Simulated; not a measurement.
# Al2P2O8, a composed functional: a self-consistent calculation at fixed positions

Program: an electronic-structure code (development build), plane waves with its own PAW datasets. The cell is a known structure type with other elements put in, at an estimated volume. It was generated, and needn't be a real material.

## Input

Lengths are in Å, energies in eV and positions fractional. Keys for the starting density, mixing and convergence are left out.

```yaml
crystal:
  lattice:
    - [-3.289023, 3.289023, 2.880679]
    - [3.289023, -3.289023, 2.880679]
    - [3.289023, 3.289023, -2.880679]
  atoms:
    - { symbol: Al, position: [0.875, 0.125, 0.75] }
    - { symbol: Al, position: [0.125, 0.875, 0.25] }
    - { symbol: P, position: [0.625, 0.375, 0.25] }
    - { symbol: P, position: [0.375, 0.625, 0.75] }
    - { symbol: O, position: [0.289, 0.215, 0.074] }
    - { symbol: O, position: [0.215, 0.641, 0.926] }
    - { symbol: O, position: [0.641, 0.215, 0.426] }
    - { symbol: O, position: [0.215, 0.289, 0.574] }
    - { symbol: O, position: [0.711, 0.785, 0.926] }
    - { symbol: O, position: [0.785, 0.711, 0.426] }
    - { symbol: O, position: [0.359, 0.785, 0.574] }
    - { symbol: O, position: [0.785, 0.359, 0.074] }
kpoints:
  mp_grid: { grid: [4, 4, 4], shift: [0.0, 0.0, 0.0] }
magnetization:
  spin_polarized: false
scf:
  occupations: { method: fermi_dirac }
  lower_state_search: "off"
hamiltonian:
  pseudopotentials: { kind: paw }
  xc:
    exchange: { pbe: { weight: 1.0, kappa: 1.122, mu: 0.1648 } }
    correlation: pbe
basis:
  ecutwfc: 420
```

## Result

- Free energy: -7069.0198 eV per cell, -589.0850 eV per atom (its zero depends on the PAW datasets)
- Energy extrapolated to zero smearing: -7069.0198 eV per cell
- Valence electrons: 64
- k-points at the start of the run: 13
- Spin: not polarised

Electrons near each atom are the smooth valence density's integral over a sphere (radii in Å: Al 1.40, P 1.39, O 0.95). The spheres may overlap, only waves up to 11 Å⁻¹ are summed, and the values aren't ionic charges.

| Atom | Electrons |
|---|---|
| Al 1 | 1.79 |
| Al 2 | 1.79 |
| P 3 | 11.13 |
| P 4 | 11.13 |
| O 5 | 5.97 |
| O 6 | 5.97 |
| O 7 | 5.97 |
| O 8 | 5.97 |
| O 9 | 5.97 |
| O 10 | 5.97 |
| O 11 | 5.97 |
| O 12 | 5.97 |

Long-wave Fourier components of the smooth valence density, as the integral over the cell of the density times exp(-iG·r), in electrons:

| h k l | d, Å | Re | Im |
|---|---|---|---|
| 0 1 0 | 4.334 | -7.06 | 0.00 |
| 0 1 -1 | 4.334 | 7.06 | 0.00 |
| 1 0 0 | 4.334 | -7.06 | 0.00 |
| 1 0 -1 | 4.334 | -7.06 | 0.00 |
| 1 -1 1 | 3.289 | -12.1 | 0.00 |
| 1 -1 -1 | 3.289 | 12.1 | 0.00 |
| 0 1 1 | 2.620 | -10.7 | 0.00 |
| 0 1 -2 | 2.620 | 10.7 | 0.00 |
| 1 0 1 | 2.620 | 10.7 | 0.00 |
| 1 0 -2 | 2.620 | 10.7 | 0.00 |
| 1 -2 0 | 2.620 | 10.7 | 0.00 |
| 1 -2 1 | 2.620 | 10.7 | 0.00 |
| 2 -1 0 | 2.620 | 10.7 | 0.00 |
| 2 -1 -1 | 2.620 | -10.7 | 0.00 |

This state isn't known to be the ground state.
